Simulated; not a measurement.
# ReN2F6, a composed functional: a self-consistent calculation at fixed positions

Program: an electronic-structure code (development build), plane waves with its own PAW datasets. The cell is disordered. It was generated, and needn't be a real material.

## Input

Lengths are in Å, energies in eV and positions fractional. Keys for the starting density, mixing and convergence are left out.

```yaml
crystal:
  lattice:
    - [4.875189, -0.716488, -0.272332]
    - [0.478335, 5.279266, 0.963954]
    - [0.259693, -0.11672, 6.346422]
  atoms:
    - { symbol: Re, position: [0.71432, 0.847038, 0.832028] }
    - { symbol: "N", position: [0.485275, 0.475572, 0.419664] }
    - { symbol: "N", position: [0.090295, 0.379181, 0.780024] }
    - { symbol: F, position: [0.167086, 0.986036, 0.156981] }
    - { symbol: F, position: [0.18259, 0.569096, 0.102175] }
    - { symbol: F, position: [0.225753, 0.077161, 0.554775] }
    - { symbol: F, position: [0.712291, 0.08468, 0.34346] }
    - { symbol: F, position: [0.508594, 0.295362, 0.03812] }
    - { symbol: F, position: [0.992638, 0.619274, 0.426442] }
kpoints:
  mp_grid: { grid: [4, 4, 3], shift: [0.5, 0.0, 0.0] }
magnetization:
  spin_polarized: false
scf:
  occupations: { method: fermi_dirac }
  lower_state_search: "off"
hamiltonian:
  pseudopotentials: { kind: paw }
  xc: { exchange: rpbe, correlation: pbe }
total_charge: 1
basis:
  ecutwfc: 420
```

## Result

- Free energy: -16478.1954 eV per cell, -1830.9106 eV per atom (its zero depends on the PAW datasets)
- Energy extrapolated to zero smearing: -16477.7858 eV per cell
- Valence electrons: 66
- k-points at the start of the run: 24
- Spin: not polarised

Electrons near each atom are the smooth valence density's integral over a sphere (radii in Å: Re 1.40, N 1.02, F 0.96). The spheres may overlap, only waves up to 11 Å⁻¹ are summed, and the values aren't ionic charges.

| Atom | Electrons |
|---|---|
| Re 1 | 12.36 |
| N 2 | 3.77 |
| N 3 | 3.84 |
| F 4 | 6.32 |
| F 5 | 6.35 |
| F 6 | 6.36 |
| F 7 | 6.33 |
| F 8 | 6.35 |
| F 9 | 6.33 |

Long-wave Fourier components of the smooth valence density, as its integral over the cell times exp(-iG·r), in electrons:

| h k l | d, Å | Re | Im |
|---|---|---|---|
| 0 0 1 | 6.266 | 2.60 | -4.45 |
| 0 1 0 | 5.304 | 4.86 | 1.04 |
| 1 0 0 | 4.925 | 2.29 | -2.45 |
| 0 1 1 | 4.422 | -5.54 | 3.88 |
| 1 0 -1 | 3.875 | 2.10 | 0.73 |
| 1 0 1 | 3.869 | -12.1 | -1.09 |
| 0 1 -1 | 3.756 | 2.58 | -0.77 |
| 1 -1 0 | 3.729 | 3.65 | -1.70 |
| 1 1 0 | 3.500 | -7.77 | 13.7 |
| 1 -1 -1 | 3.382 | 10.8 | -4.92 |
| 1 1 1 | 3.205 | 7.72 | -7.94 |
| 0 0 2 | 3.133 | 4.08 | 4.13 |
| 1 -1 1 | 3.052 | -6.88 | 12.8 |
| 1 1 -1 | 2.925 | -5.06 | 19.8 |

This state isn't known to be the ground state.
